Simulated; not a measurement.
# Ag2InLa, a composed functional: a self-consistent calculation at fixed positions

Program: an electronic-structure code (development build), plane waves with its own PAW datasets. The cell is strained, with displaced atoms. It was generated, and needn't be a real material.

## Input

Lengths are in Å, energies in eV and positions fractional. Keys for the starting density, mixing and convergence are left out.

```yaml
crystal:
  lattice:
    - [0.012695, 3.491134, 3.57171]
    - [3.63814, -0.023019, 3.607424]
    - [3.671199, 3.559908, -0.056078]
  atoms:
    - { symbol: Ag, position: [0.213159, 0.241466, 0.307931] }
    - { symbol: Ag, position: [0.771063, 0.780938, 0.744759] }
    - { symbol: In, position: [0.068212, 0.956129, 0.002285] }
    - { symbol: La, position: [0.476003, 0.50382, 0.515821] }
kpoints:
  mp_grid: { grid: [5, 4, 4], shift: [0.0, 0.5, 0.0] }
magnetization:
  spin_polarized: false
scf:
  occupations: { method: fermi_dirac }
  lower_state_search: "off"
hamiltonian:
  pseudopotentials: { kind: paw }
  xc: { exchange: { slater: 0.55, rpbe: 0.45 }, correlation: pbe }
basis:
  ecutwfc: 420
```

## Result

- Free energy: -26602.1204 eV per cell, -6650.5301 eV per atom (its zero depends on the PAW datasets)
- Energy extrapolated to zero smearing: -26602.0897 eV per cell
- Valence electrons: 62
- k-points at the start of the run: 40
- Spin: not polarised

Electrons near each atom are the smooth valence density's integral over a sphere (radii in Å: Ag 1.40, In 1.40, La 1.40). The spheres may overlap, only waves up to 11 Å⁻¹ are summed, and the values aren't ionic charges.

| Atom | Electrons |
|---|---|
| Ag 1 | 18.08 |
| Ag 2 | 18.09 |
| In 3 | 11.44 |
| La 4 | 8.24 |

Long-wave Fourier components of the smooth valence density, as the integral over the cell of the density times exp(-iG·r), in electrons:

| h k l | d, Å | Re | Im |
|---|---|---|---|
| 0 0 1 | 4.218 | -2.58 | 1.47 |
| 0 1 0 | 4.167 | 6.74 | 2.49 |
| 1 1 1 | 4.131 | 0.04 | -1.16 |
| 1 0 0 | 4.111 | 8.05 | -4.60 |
| 0 1 1 | 3.648 | -13.9 | 8.27 |
| 1 1 0 | 3.617 | -13.2 | -0.09 |
| 1 0 1 | 3.536 | -15.0 | -0.17 |
| 1 0 -1 | 2.575 | 28.8 | 2.52 |
| 1 2 1 | 2.562 | 30.0 | -4.77 |
| 0 1 -1 | 2.561 | 29.8 | 4.04 |
| 1 1 2 | 2.555 | 29.7 | -8.93 |
| 1 -1 0 | 2.523 | 29.1 | -1.02 |
| 2 1 1 | 2.497 | 28.2 | -5.85 |
| 0 1 2 | 2.208 | 7.95 | -0.23 |

This state isn't known to be the ground state.
